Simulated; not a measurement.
# Ta8Al2C6, r2SCAN: a self-consistent calculation at fixed positions

Program: an electronic-structure code (development build), plane waves with its own PAW datasets. The cell matches entry 4307746 of the Crystallography Open Database, at 0.989 times its volume per atom.

## Input

Lengths are in Å, energies in eV and positions fractional. Keys for the starting density, mixing and convergence are left out.

```yaml
crystal:
  lattice:
    - [1.550212, 2.685046, 0.0]
    - [-1.550212, 2.685046, 0.0]
    - [0.0, 0.0, 24.019004]
  atoms:
    - { symbol: Ta, position: [0.3333, 0.3334, 0.0548] }
    - { symbol: Ta, position: [0.6666, 0.6667, 0.5548] }
    - { symbol: Ta, position: [0.3333, 0.3334, 0.4452] }
    - { symbol: Ta, position: [0.6667, 0.6667, 0.9452] }
    - { symbol: Ta, position: [0.0, 0.0, 0.15801] }
    - { symbol: Ta, position: [0.0, 0.0, 0.65801] }
    - { symbol: Ta, position: [0.0, 0.0, 0.34199] }
    - { symbol: Ta, position: [0.0, 0.0, 0.84199] }
    - { symbol: Al, position: [0.3333, 0.3334, 0.25] }
    - { symbol: Al, position: [0.6666, 0.6667, 0.75] }
    - { symbol: C, position: [0.6667, 0.6666, 0.1079] }
    - { symbol: C, position: [0.3334, 0.3333, 0.6079] }
    - { symbol: C, position: [0.6667, 0.6666, 0.3921] }
    - { symbol: C, position: [0.3333, 0.3333, 0.8921] }
    - { symbol: C, position: [0.0, 0.0, 0.0] }
    - { symbol: C, position: [0.0, 0.0, 0.5] }
kpoints:
  mp_grid: { grid: [7, 7, 1], shift: [0.0, 0.0, 0.0] }
magnetization:
  spin_polarized: false
scf:
  occupations: { method: fermi_dirac, width: 0.0521 }
  lower_state_search: "off"
hamiltonian:
  pseudopotentials: { kind: paw }
  xc: r2scan
basis:
  ecutwfc: 500
```

## Result

- Free energy: -82155.8816 eV per cell, -5134.7426 eV per atom (its zero depends on the PAW datasets)
- Energy extrapolated to zero smearing: -82155.8474 eV per cell
- Valence electrons: 134
- k-points at the start of the run: 25
- Spin: not polarised

Electrons near each atom are the smooth valence density's integral over a sphere (radii in Å: Ta 1.40, Al 1.40, C 1.06). The spheres may overlap, only waves up to 11 Å⁻¹ are summed, and the values aren't ionic charges.

| Atom | Electrons |
|---|---|
| Ta 1 | 11.69 |
| Ta 2 | 11.69 |
| Ta 3 | 11.69 |
| Ta 4 | 11.69 |
| Ta 5 | 11.54 |
| Ta 6 | 11.54 |
| Ta 7 | 11.54 |
| Ta 8 | 11.54 |
| Al 9 | 2.21 |
| Al 10 | 2.21 |
| C 11 | 4.21 |
| C 12 | 4.21 |
| C 13 | 4.21 |
| C 14 | 4.21 |
| C 15 | 4.14 |
| C 16 | 4.14 |

Long-wave Fourier components of the smooth valence density, as its integral over the cell times exp(-iG·r), in electrons:

| h k l | d, Å | Re | Im |
|---|---|---|---|
| 0 0 2 | 12.009 | 23.8 | 0.00 |
| 0 0 4 | 6.005 | -22.5 | 0.00 |
| 0 0 6 | 4.003 | 12.8 | 0.00 |
| 0 0 8 | 3.002 | -14.5 | 0.00 |
| 1 1 0 | 2.685 | 11.1 | 0.00 |
| 0 1 0 | 2.685 | 11.1 | 0.00 |
| 1 0 0 | 2.685 | 11.1 | 0.00 |
| 1 1 1 | 2.668 | 2.51 | 0.00 |
| 1 1 -1 | 2.668 | -2.52 | 0.00 |
| 0 1 1 | 2.668 | -2.51 | 0.00 |
| 0 1 -1 | 2.668 | 2.51 | 0.00 |
| 1 0 1 | 2.668 | -2.51 | 0.00 |
| 1 0 -1 | 2.668 | 2.52 | 0.00 |
| 1 1 2 | 2.620 | -13.8 | 0.00 |

This state isn't known to be the ground state.
